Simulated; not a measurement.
# Li2Sn3In2BaGaH, r2SCAN: a self-consistent calculation at fixed positions

Program: an electronic-structure code (development build), plane waves with its own PAW datasets. The cell is a stack of two films. It was generated, and needn't be a real material.

## Input

Lengths are in Å, energies in eV and positions fractional. Keys for the starting density, mixing and convergence are left out.

```yaml
crystal:
  lattice:
    - [4.60352, 0.011763, 0.007114]
    - [-2.291573, 4.001015, 0.020522]
    - [0.021047, 0.082259, 13.73807]
  atoms:
    - { symbol: Li, position: [0.137539, 0.616787, 0.21967] }
    - { symbol: Li, position: [0.807742, 0.962499, 0.506986] }
    - { symbol: Sn, position: [0.788682, 0.947586, 0.083168] }
    - { symbol: Sn, position: [0.429696, 0.267212, 0.358234] }
    - { symbol: In, position: [0.435381, 0.288645, 0.143484] }
    - { symbol: In, position: [0.095973, 0.568796, 0.451422] }
    - { symbol: Ba, position: [0.578957, 0.351062, 0.88508] }
    - { symbol: Ga, position: [0.248316, 0.701756, 0.720815] }
    - { symbol: H, position: [0.240203, 0.680978, 0.832406] }
    - { symbol: Sn, position: [0.892431, 0.999434, 0.657879] }
kpoints:
  mp_grid: { grid: [5, 5, 2], shift: [0.0, 0.5, 0.5] }
magnetization:
  spin_polarized: false
scf:
  occupations: { method: fermi_dirac }
  lower_state_search: "off"
hamiltonian:
  pseudopotentials: { kind: paw }
  xc: r2scan
basis:
  ecutwfc: 500
```

## Result

- Free energy: -39522.0269 eV per cell, -3952.2027 eV per atom (its zero depends on the PAW datasets)
- Energy extrapolated to zero smearing: -39521.9828 eV per cell
- Valence electrons: 98
- k-points at the start of the run: 25
- Spin: not polarised

Electrons near each atom are the smooth valence density's integral over a sphere (radii in Å: Li 1.40, Sn 1.40, In 1.40, Ba 1.40, Ga 1.40, H 0.66). The spheres may overlap, only waves up to 11 Å⁻¹ are summed, and the values aren't ionic charges.

| Atom | Electrons |
|---|---|
| Li 1 | 2.54 |
| Li 2 | 3.20 |
| Sn 3 | 12.35 |
| Sn 4 | 12.23 |
| In 5 | 11.62 |
| In 6 | 11.48 |
| Ba 7 | 7.33 |
| Ga 8 | 12.16 |
| H 9 | 0.72 |
| Sn 10 | 12.34 |

Long-wave Fourier components of the smooth valence density, as its integral over the cell times exp(-iG·r), in electrons:

| h k l | d, Å | Re | Im |
|---|---|---|---|
| 0 0 1 | 13.737 | -5.58 | -2.76 |
| 0 0 2 | 6.869 | -5.04 | -11.6 |
| 0 0 3 | 4.579 | 3.27 | -28.3 |
| 0 1 0 | 4.007 | 1.96 | -3.43 |
| 1 0 0 | 4.000 | -1.91 | -5.46 |
| 1 -1 0 | 3.983 | 4.21 | 0.67 |
| 0 1 1 | 3.859 | -12.4 | 0.17 |
| 1 0 1 | 3.850 | -13.1 | 23.7 |
| 0 1 -1 | 3.834 | 23.8 | -9.70 |
| 1 0 -1 | 3.832 | -12.3 | -1.29 |
| 1 -1 -1 | 3.829 | 21.9 | 7.09 |
| 1 -1 1 | 3.822 | -3.03 | -12.1 |
| 0 1 2 | 3.479 | 9.00 | -22.8 |
| 1 0 2 | 3.470 | 17.5 | 3.65 |

This state isn't known to be the ground state.
